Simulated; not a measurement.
# Pt4P8, a composed functional: a self-consistent calculation at fixed positions

Program: an electronic-structure code (development build), plane waves with its own PAW datasets. The cell is a known structure type with other elements put in, then strained and with its atoms displaced. It was generated, and needn't be a real material.

## Input

Lengths are in Å, energies in eV and positions fractional. Keys for the starting density, mixing and convergence are left out.

```yaml
crystal:
  lattice:
    - [5.531977, 0.010837, -0.002008]
    - [0.010837, 5.545709, 0.002312]
    - [-0.002008, 0.002312, 5.539161]
  atoms:
    - { symbol: Pt, position: [0.013141, 0.981995, 0.006382] }
    - { symbol: Pt, position: [0.530246, 0.022028, 0.485463] }
    - { symbol: Pt, position: [0.500704, 0.476088, 0.005244] }
    - { symbol: Pt, position: [0.980884, 0.501104, 0.500615] }
    - { symbol: P, position: [0.412339, 0.428473, 0.378205] }
    - { symbol: P, position: [0.094054, 0.64588, 0.928698] }
    - { symbol: P, position: [0.887013, 0.115138, 0.646349] }
    - { symbol: P, position: [0.61093, 0.871277, 0.086435] }
    - { symbol: P, position: [0.611754, 0.60328, 0.614282] }
    - { symbol: P, position: [0.897649, 0.393616, 0.117783] }
    - { symbol: P, position: [0.103819, 0.866247, 0.415995] }
    - { symbol: P, position: [0.391897, 0.127727, 0.892319] }
kpoints:
  mp_grid: { grid: [3, 3, 3], shift: [0.5, 0.0, 0.0] }
magnetization:
  spin_polarized: false
scf:
  occupations: { method: fermi_dirac, width: 0.028 }
  lower_state_search: "off"
hamiltonian:
  pseudopotentials: { kind: paw }
  xc: { exchange: { rpbe: 0.69, rpw86: 0.31 }, correlation: vwn5 }
basis:
  ecutwfc: 420
```

## Result

- Free energy: -56813.1690 eV per cell, -4734.4308 eV per atom (its zero depends on the PAW datasets)
- Energy extrapolated to zero smearing: -56813.1690 eV per cell
- Valence electrons: 112
- k-points at the start of the run: 14
- Spin: not polarised

Electrons near each atom are the smooth valence density's integral over a sphere (radii in Å: Pt 1.40, P 1.39). The spheres may overlap, only waves up to 11 Å⁻¹ are summed, and the values aren't ionic charges.

| Atom | Electrons |
|---|---|
| Pt 1 | 18.00 |
| Pt 2 | 17.45 |
| Pt 3 | 17.94 |
| Pt 4 | 17.74 |
| P 5 | 5.59 |
| P 6 | 5.96 |
| P 7 | 5.44 |
| P 8 | 5.22 |
| P 9 | 5.54 |
| P 10 | 5.41 |
| P 11 | 5.19 |
| P 12 | 5.50 |

Long-wave Fourier components of the smooth valence density, as its integral over the cell times exp(-iG·r), in electrons:

| h k l | d, Å | Re | Im |
|---|---|---|---|
| 0 1 0 | 5.546 | -1.09 | -1.02 |
| 0 0 1 | 5.539 | 1.13 | -2.03 |
| 1 0 0 | 5.532 | 0.17 | 4.36 |
| 1 1 0 | 3.924 | 1.77 | 5.36 |
| 0 1 1 | 3.921 | 1.36 | 1.64 |
| 0 1 -1 | 3.917 | 0.29 | 0.50 |
| 1 0 -1 | 3.916 | 0.57 | -6.27 |
| 1 0 1 | 3.913 | -0.34 | -3.86 |
| 1 -1 0 | 3.909 | -0.05 | -6.31 |
| 1 1 1 | 3.202 | 37.7 | 0.34 |
| 1 1 -1 | 3.202 | 36.4 | -0.34 |
| 1 -1 -1 | 3.195 | 38.3 | -3.83 |
| 1 -1 1 | 3.192 | 38.5 | -2.34 |
| 0 2 0 | 2.773 | 40.5 | 2.13 |

This state isn't known to be the ground state.
